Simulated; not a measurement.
# NH3, r2SCAN: a self-consistent calculation at fixed positions

Program: an electronic-structure code (development build), plane waves with its own PAW datasets. The system is an isolated atom, molecule or cluster in a periodic box.

## Input

Lengths are in Å, energies in eV and positions fractional. Keys for the starting density, mixing and convergence are left out.

```yaml
crystal:
  lattice:
    - [9.744563, 0.0, 0.0]
    - [0.0, 9.115499, 0.0]
    - [0.0, 0.0, 9.243704]
  atoms:
    - { symbol: "N", position: [0.508042105, 0.539187055, 0.493226693] }
    - { symbol: H, position: [0.417180914, 0.528324374, 0.553779623] }
    - { symbol: H, position: [0.521398836, 0.445970703, 0.439785342] }
    - { symbol: H, position: [0.582819086, 0.554029297, 0.560214658] }
kpoints:
  mp_grid: { grid: [1, 1, 1], shift: [0.0, 0.0, 0.0] }
magnetization:
  spin_polarized: false
scf:
  occupations: { method: fixed }
  lower_state_search: "off"
hamiltonian:
  pseudopotentials: { kind: paw }
  xc: r2scan
basis:
  ecutwfc: 500
```

## Result

- Free energy: -433.5584 eV per cell, -108.3896 eV per atom (its zero depends on the PAW datasets)
- Valence electrons: 8
- k-points at the start of the run: 1
- Spin: not polarised

Electrons near each atom are the smooth valence density's integral over a sphere (radii in Å: N 1.02, H 0.66). The spheres may overlap, only waves up to 11 Å⁻¹ are summed, and the values aren't ionic charges.

| Atom | Electrons |
|---|---|
| N 1 | 5.50 |
| H 2 | 0.90 |
| H 3 | 1.01 |
| H 4 | 1.07 |

Long-wave Fourier components of the smooth valence density, as its integral over the cell times exp(-iG·r), in electrons:

| h k l | d, Å | Re | Im |
|---|---|---|---|
| 1 0 0 | 9.745 | -7.47 | 0.36 |
| 0 0 1 | 9.244 | -7.46 | -0.01 |
| 0 1 0 | 9.116 | -7.32 | 1.47 |
| 1 0 1 | 6.706 | 7.00 | -0.28 |
| 1 0 -1 | 6.706 | 6.95 | -0.40 |
| 1 1 0 | 6.657 | 6.76 | -1.68 |
| 1 -1 0 | 6.657 | 6.92 | 1.04 |
| 0 1 1 | 6.490 | 6.75 | -1.39 |
| 0 1 -1 | 6.490 | 6.92 | -1.37 |
| 1 1 1 | 5.402 | -6.28 | 1.52 |
| 1 1 -1 | 5.402 | -6.37 | 1.64 |
| 1 -1 1 | 5.402 | -6.58 | -1.00 |
| 1 -1 -1 | 5.402 | -6.37 | -0.97 |
| 2 0 0 | 4.872 | 6.10 | -0.64 |

This state isn't known to be the ground state.
